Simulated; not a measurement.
# Sr2Ag4, PBE: a self-consistent calculation at fixed positions

Program: an electronic-structure code (development build), plane waves with its own PAW datasets. The cell is a slab in vacuum. It was generated, and needn't be a real material.

## Input

Lengths are in Å, energies in eV and positions fractional. Keys for the starting density, mixing and convergence are left out.

```yaml
crystal:
  lattice:
    - [4.736184, 0.0, 0.0]
    - [-0.204307, -7.505458, 0.0]
    - [0.0, 0.0, 15.466272]
  atoms:
    - { symbol: Sr, position: [0.509805, 0.81501, 0.256064] }
    - { symbol: Sr, position: [0.416361, 0.255898, 0.225511] }
    - { symbol: Ag, position: [0.049213, 0.539868, 0.164481] }
    - { symbol: Ag, position: [0.982056, 0.992361, 0.185423] }
    - { symbol: Ag, position: [0.493137, 0.979573, 0.074568] }
    - { symbol: Ag, position: [0.504224, 0.65428, 0.090107] }
kpoints:
  mp_grid: { grid: [4, 3, 1], shift: [0.0, 0.0, 0.0] }
magnetization:
  spin_polarized: false
scf:
  occupations: { method: fermi_dirac }
  lower_state_search: "off"
hamiltonian:
  pseudopotentials: { kind: paw }
  xc: pbe
basis:
  ecutwfc: 420
```

## Result

- Free energy: -37447.6167 eV per cell, -6241.2695 eV per atom (its zero depends on the PAW datasets)
- Energy extrapolated to zero smearing: -37447.5382 eV per cell
- Valence electrons: 96
- k-points at the start of the run: 7
- Spin: not polarised

Electrons near each atom are the smooth valence density's integral over a sphere (radii in Å: Sr 1.40, Ag 1.40). The spheres may overlap, only waves up to 11 Å⁻¹ are summed, and the values aren't ionic charges.

| Atom | Electrons |
|---|---|
| Sr 1 | 8.13 |
| Sr 2 | 8.05 |
| Ag 3 | 18.04 |
| Ag 4 | 18.10 |
| Ag 5 | 18.09 |
| Ag 6 | 18.14 |

Long-wave Fourier components of the smooth valence density, as its integral over the cell times exp(-iG·r), in electrons:

| h k l | d, Å | Re | Im |
|---|---|---|---|
| 0 0 1 | 15.466 | 50.6 | -70.7 |
| 0 0 2 | 7.733 | -19.4 | -61.1 |
| 0 1 0 | 7.505 | 11.1 | 21.4 |
| 0 1 1 | 6.752 | 17.8 | 8.14 |
| 0 1 -1 | 6.752 | -7.48 | 22.1 |
| 0 1 2 | 5.386 | 14.8 | 2.37 |
| 0 1 -2 | 5.386 | -16.3 | 7.11 |
| 0 0 3 | 5.155 | -33.8 | -13.5 |
| 1 0 0 | 4.734 | -13.3 | -6.32 |
| 1 0 1 | 4.527 | -19.6 | -2.09 |
| 1 0 -1 | 4.527 | -8.67 | -3.01 |
| 0 1 3 | 4.250 | 18.6 | -0.47 |
| 0 1 -3 | 4.250 | -9.74 | -4.20 |
| 1 -1 0 | 4.054 | -5.01 | 16.0 |

This state isn't known to be the ground state.
